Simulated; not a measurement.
# Lu2O6B2In7Te7, r2SCAN: a self-consistent calculation at fixed positions

Program: an electronic-structure code (development build), plane waves with its own PAW datasets. The cell is a stack of two films. It was generated, and needn't be a real material.

## Input

Lengths are in Å, energies in eV and positions fractional. Keys for the starting density, mixing and convergence are left out.

```yaml
crystal:
  lattice:
    - [4.711392, 0.00206, 0.006468]
    - [2.35391, -4.081884, 0.00486]
    - [0.040111, -0.011643, 29.280199]
  atoms:
    - { symbol: Lu, position: [0.551954, 0.340659, 0.18742] }
    - { symbol: Lu, position: [0.180672, 0.014324, 0.077287] }
    - { symbol: O, position: [0.118699, 0.423331, 0.132815] }
    - { symbol: O, position: [0.57866, 0.709701, 0.127904] }
    - { symbol: O, position: [0.860954, 0.988986, 0.134447] }
    - { symbol: O, position: [0.246861, 0.648548, 0.023055] }
    - { symbol: O, position: [0.824072, 0.349701, 0.025687] }
    - { symbol: O, position: [0.507262, 0.07911, 0.02484] }
    - { symbol: B, position: [0.843042, 0.691819, 0.13291] }
    - { symbol: B, position: [0.523668, 0.373596, 0.027061] }
    - { symbol: In, position: [0.272954, 0.788712, 0.255589] }
    - { symbol: In, position: [0.610009, 0.149721, 0.361592] }
    - { symbol: In, position: [0.938116, 0.456642, 0.472194] }
    - { symbol: In, position: [0.242054, 0.813495, 0.580875] }
    - { symbol: In, position: [0.590248, 0.153112, 0.690304] }
    - { symbol: In, position: [0.937494, 0.477832, 0.802558] }
    - { symbol: In, position: [0.278507, 0.810289, 0.908344] }
    - { symbol: Te, position: [0.962605, 0.450801, 0.304991] }
    - { symbol: Te, position: [0.274359, 0.813091, 0.415787] }
    - { symbol: Te, position: [0.581791, 0.174451, 0.52785] }
    - { symbol: Te, position: [0.937123, 0.457323, 0.636826] }
    - { symbol: Te, position: [0.275937, 0.789934, 0.743964] }
    - { symbol: Te, position: [0.628838, 0.128027, 0.853589] }
    - { symbol: Te, position: [0.965829, 0.43557, 0.96458] }
kpoints:
  mp_grid: { grid: [5, 5, 1], shift: [0.5, 0.5, 0.0] }
magnetization:
  spin_polarized: false
scf:
  occupations: { method: fermi_dirac }
  lower_state_search: "off"
hamiltonian:
  pseudopotentials: { kind: paw }
  xc: r2scan
basis:
  ecutwfc: 500
```

## Result

- Free energy: -121470.8389 eV per cell, -5061.2850 eV per atom (its zero depends on the PAW datasets)
- Energy extrapolated to zero smearing: -121470.7078 eV per cell
- Valence electrons: 295
- k-points at the start of the run: 13
- Spin: not polarised

Electrons near each atom are the smooth valence density's integral over a sphere (radii in Å: Lu 1.40, O 0.95, B 1.15, In 1.40, Te 1.40). The spheres may overlap, only waves up to 11 Å⁻¹ are summed, and the values aren't ionic charges.

| Atom | Electrons |
|---|---|
| Lu 1 | 22.69 |
| Lu 2 | 22.86 |
| O 3 | 5.97 |
| O 4 | 6.07 |
| O 5 | 5.88 |
| O 6 | 5.94 |
| O 7 | 5.97 |
| O 8 | 5.80 |
| B 9 | 6.38 |
| B 10 | 5.54 |
| In 11 | 11.48 |
| In 12 | 11.32 |
| In 13 | 11.29 |
| In 14 | 11.28 |
| In 15 | 11.28 |
| In 16 | 11.30 |
| In 17 | 11.27 |
| Te 18 | 14.06 |
| Te 19 | 14.09 |
| Te 20 | 14.09 |
| Te 21 | 14.08 |
| Te 22 | 14.08 |
| Te 23 | 14.09 |
| Te 24 | 14.00 |

Long-wave Fourier components of the smooth valence density, as its integral over the cell times exp(-iG·r), in electrons:

| h k l | d, Å | Re | Im |
|---|---|---|---|
| 0 0 1 | 29.280 | 23.3 | -16.8 |
| 0 0 2 | 14.640 | 6.57 | -23.6 |
| 0 0 3 | 9.760 | -5.14 | -16.0 |
| 0 0 4 | 7.320 | -8.20 | -7.04 |
| 0 0 5 | 5.856 | -1.96 | -1.74 |
| 0 0 6 | 4.880 | 5.60 | -5.28 |
| 0 0 7 | 4.183 | 4.25 | -7.37 |
| 0 1 0 | 4.083 | -5.02 | -17.8 |
| 1 0 0 | 4.082 | -0.30 | -16.4 |
| 1 1 0 | 4.079 | 23.9 | -13.9 |
| 1 0 1 | 4.044 | -0.54 | -1.86 |
| 0 1 1 | 4.044 | -2.17 | -0.41 |
| 0 1 -1 | 4.043 | 14.7 | -9.40 |
| 1 0 -1 | 4.042 | 10.2 | -17.1 |

This state isn't known to be the ground state.
